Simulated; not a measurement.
# RbLiGa2, a composed functional: a self-consistent calculation at fixed positions

Program: an electronic-structure code (development build), plane waves with its own PAW datasets. The cell is a known structure type with other elements put in, then strained and with its atoms displaced. It was generated, and needn't be a real material.

## Input

Lengths are in Å, energies in eV and positions fractional. Keys for the starting density, mixing and convergence are left out.

```yaml
crystal:
  lattice:
    - [-0.000339, 3.466633, 3.46661]
    - [3.466508, -0.000173, 3.466444]
    - [3.466593, 3.466551, -0.000258]
  atoms:
    - { symbol: Rb, position: [0.030581, 0.992818, 0.988026] }
    - { symbol: Li, position: [0.499122, 0.510517, 0.501228] }
    - { symbol: Ga, position: [0.228045, 0.227838, 0.263446] }
    - { symbol: Ga, position: [0.755567, 0.745858, 0.75257] }
kpoints:
  mp_grid: { grid: [5, 5, 5], shift: [0.0, 0.0, 0.0] }
magnetization:
  spin_polarized: false
scf:
  occupations: { method: gaussian, width: 0.0135 }
  lower_state_search: "off"
hamiltonian:
  pseudopotentials: { kind: paw }
  xc: { exchange: { slater: 0.39, pbe: 0.61 }, correlation: pbe }
basis:
  ecutwfc: 420
```

## Result

- Free energy: -10893.9814 eV per cell, -2723.4954 eV per atom (its zero depends on the PAW datasets)
- Energy extrapolated to zero smearing: -10893.9813 eV per cell
- Valence electrons: 38
- k-points at the start of the run: 63
- Spin: not polarised

Electrons near each atom are the smooth valence density's integral over a sphere (radii in Å: Rb 1.40, Li 1.40, Ga 1.40). The spheres may overlap, only waves up to 11 Å⁻¹ are summed, and the values aren't ionic charges.

| Atom | Electrons |
|---|---|
| Rb 1 | 7.66 |
| Li 2 | 2.63 |
| Ga 3 | 11.79 |
| Ga 4 | 11.78 |

Long-wave Fourier components of the smooth valence density, as its integral over the cell times exp(-iG·r), in electrons:

| h k l | d, Å | Re | Im |
|---|---|---|---|
| 1 0 0 | 4.003 | 5.12 | -0.97 |
| 0 0 1 | 4.003 | 2.70 | 0.46 |
| 0 1 0 | 4.003 | 4.61 | 0.50 |
| 1 1 1 | 4.003 | 1.15 | -0.42 |
| 0 1 1 | 3.467 | -12.6 | -0.20 |
| 1 0 1 | 3.467 | -12.6 | -0.60 |
| 1 1 0 | 3.467 | -12.3 | -3.42 |
| 1 0 -1 | 2.451 | 20.3 | 0.85 |
| 1 -1 0 | 2.451 | 20.5 | -1.08 |
| 0 1 -1 | 2.451 | 20.4 | 1.93 |
| 2 1 1 | 2.451 | 20.0 | 1.25 |
| 1 1 2 | 2.451 | 20.6 | 0.42 |
| 1 2 1 | 2.451 | 20.2 | 2.32 |
| 1 -1 -1 | 2.091 | -0.42 | -0.79 |

This state isn't known to be the ground state.
